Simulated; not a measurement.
# Cu2Si2Dy2, PBE +U: a self-consistent calculation at fixed positions

Program: an electronic-structure code (development build), plane waves with its own PAW datasets. The cell matches entry 1542217 of the Crystallography Open Database, at 1.025 times its volume per atom.

## Input

Lengths are in Å, energies in eV and positions fractional. Keys for the starting density, mixing and convergence are left out.

```yaml
crystal:
  lattice:
    - [4.17989394, 0.0, 0.0]
    - [-2.08994697, 3.619893, 0.0]
    - [0.0, 0.0, 7.4766265]
  atoms:
    - { symbol: Cu, position: [0.3333, 0.6667, 0.25], spin: 1.0 }
    - { symbol: Cu, position: [0.6666, 0.3333, 0.75], spin: -1.0 }
    - { symbol: Si, position: [0.3333, 0.6667, 0.75] }
    - { symbol: Si, position: [0.6666, 0.3333, 0.25] }
    - { symbol: Dy, position: [0.0, 0.0, 0.0], spin: 5.0 }
    - { symbol: Dy, position: [0.0, 0.0, 0.5], spin: -5.0 }
kpoints:
  mp_grid: { grid: [5, 5, 3], shift: [0.0, 0.0, 0.5] }
magnetization:
  spin_polarized: true
scf:
  occupations: { method: fermi_dirac, width: 0.084 }
hamiltonian:
  pseudopotentials: { kind: paw }
  xc: pbe
  hubbard:
    projectors: all-electron-ortho-atomic
    sites: [{ species: Dy, l: f, u_eff: 6.85 }]
basis:
  ecutwfc: 420
```

## Result

- Free energy: -35735.3435 eV per cell, -5955.8906 eV per atom (its zero depends on the PAW datasets)
- Energy extrapolated to zero smearing: -35735.3180 eV per cell
- Valence electrons: 86
- k-points at the start of the run: 38
- Spin: collinear
- Total spin moment of the cell: about 0.0 μB

Electrons near each atom are the smooth valence density's integral over a sphere (radii in Å: Cu 1.40, Si 1.40, Dy 1.40). The spheres may overlap, only waves up to 11 Å⁻¹ are summed, and the values aren't ionic charges. The spin moments are the program's own, from other spheres that don't overlap.

| Atom | Electrons | Spin moment, μB |
|---|---|---|
| Cu 1 | 18.78 | 0.00 |
| Cu 2 | 18.78 | 0.00 |
| Si 3 | 3.49 | 0.00 |
| Si 4 | 3.49 | 0.00 |
| Dy 5 | 17.72 | 5.07 |
| Dy 6 | 17.72 | -5.07 |

Long-wave Fourier components of the smooth valence density, as its integral over the cell times exp(-iG·r), in electrons:

| h k l | d, Å | Re | Im |
|---|---|---|---|
| 0 0 2 | 3.738 | -6.67 | 0.00 |
| 1 0 0 | 3.620 | 10.7 | -0.01 |
| 1 -1 0 | 3.620 | 10.7 | -0.01 |
| 0 1 0 | 3.620 | 10.7 | 0.00 |
| 1 0 1 | 3.258 | -23.7 | -0.01 |
| 1 0 -1 | 3.258 | 23.7 | 0.01 |
| 1 -1 1 | 3.258 | 23.7 | 0.01 |
| 1 -1 -1 | 3.258 | -23.7 | -0.01 |
| 0 1 1 | 3.258 | 23.7 | 0.00 |
| 0 1 -1 | 3.258 | -23.7 | 0.00 |
| 1 0 2 | 2.600 | 36.4 | 0.00 |
| 1 0 -2 | 2.600 | 36.4 | 0.00 |
| 1 -1 2 | 2.600 | 36.4 | 0.00 |
| 1 -1 -2 | 2.600 | 36.4 | 0.00 |

This state isn't known to be the ground state. An open f shell has many self-consistent states, and a run often ends in a higher one.
